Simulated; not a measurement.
# Hg2Bi3S8, PBE: a self-consistent calculation at fixed positions

Program: an electronic-structure code (development build), plane waves with its own PAW datasets. The cell is a crystal's, with a point defect. It was generated, and needn't be a real material.

## Input

Lengths are in Å, energies in eV and positions fractional. Keys for the starting density, mixing and convergence are left out.

```yaml
crystal:
  lattice:
    - [-0.010382, 4.084683, 0.017606]
    - [7.003401, -2.060458, 0.026206]
    - [-0.519412, 1.990084, -12.315179]
  atoms:
    - { symbol: Hg, position: [0.032824, 0.01202, 0.97957] }
    - { symbol: Hg, position: [0.99555, 0.494318, 0.507703] }
    - { symbol: Bi, position: [0.233815, 0.050737, 0.632651] }
    - { symbol: Bi, position: [0.876756, 0.8839, 0.357618] }
    - { symbol: Bi, position: [0.666674, 0.433034, 0.134351] }
    - { symbol: S, position: [0.687523, 0.308, 0.947628] }
    - { symbol: S, position: [0.311081, 0.693301, 0.056772] }
    - { symbol: S, position: [0.966526, 0.793395, 0.817739] }
    - { symbol: S, position: [0.020682, 0.196424, 0.172397] }
    - { symbol: S, position: [0.615222, 0.794844, 0.555496] }
    - { symbol: S, position: [0.418282, 0.206959, 0.4383] }
    - { symbol: S, position: [0.861269, 0.380372, 0.692413] }
    - { symbol: S, position: [0.248525, 0.649079, 0.320755] }
kpoints:
  mp_grid: { grid: [5, 3, 2], shift: [0.0, 0.0, 0.5] }
magnetization:
  spin_polarized: false
scf:
  occupations: { method: cold, width: 0.1761 }
  lower_state_search: "off"
hamiltonian:
  pseudopotentials: { kind: paw }
  xc: pbe
basis:
  ecutwfc: 420
```

## Result

- Free energy: -72031.5229 eV per cell, -5540.8864 eV per atom (its zero depends on the PAW datasets)
- Energy extrapolated to zero smearing: -72031.5306 eV per cell
- Valence electrons: 133
- k-points at the start of the run: 15
- Spin: not polarised

Electrons near each atom are the smooth valence density's integral over a sphere (radii in Å: Hg 1.40, Bi 1.40, S 1.32). The spheres may overlap, only waves up to 11 Å⁻¹ are summed, and the values aren't ionic charges.

| Atom | Electrons |
|---|---|
| Hg 1 | 18.45 |
| Hg 2 | 18.51 |
| Bi 3 | 12.57 |
| Bi 4 | 12.69 |
| Bi 5 | 12.76 |
| S 6 | 5.15 |
| S 7 | 5.00 |
| S 8 | 5.00 |
| S 9 | 5.22 |
| S 10 | 5.25 |
| S 11 | 5.17 |
| S 12 | 5.07 |
| S 13 | 5.28 |

Long-wave Fourier components of the smooth valence density, as its integral over the cell times exp(-iG·r), in electrons:

| h k l | d, Å | Re | Im |
|---|---|---|---|
| 0 0 1 | 12.321 | -8.46 | -7.78 |
| 0 1 0 | 6.991 | 5.40 | -2.07 |
| 0 1 -1 | 6.206 | 8.04 | -17.7 |
| 0 0 2 | 6.160 | 31.4 | -9.48 |
| 0 1 1 | 5.962 | 15.3 | 2.95 |
| 0 1 -2 | 4.733 | 15.1 | -16.1 |
| 0 1 2 | 4.518 | -15.2 | 10.1 |
| 0 0 3 | 4.107 | 8.05 | 1.68 |
| 1 -1 1 | 3.880 | 25.1 | -7.70 |
| 1 0 0 | 3.879 | 33.1 | 2.89 |
| 1 -1 0 | 3.875 | 8.50 | -18.4 |
| 1 0 1 | 3.854 | 4.98 | 8.41 |
| 0 1 -3 | 3.616 | 37.3 | -4.93 |
| 1 0 -1 | 3.564 | -11.6 | 0.56 |

This state isn't known to be the ground state.
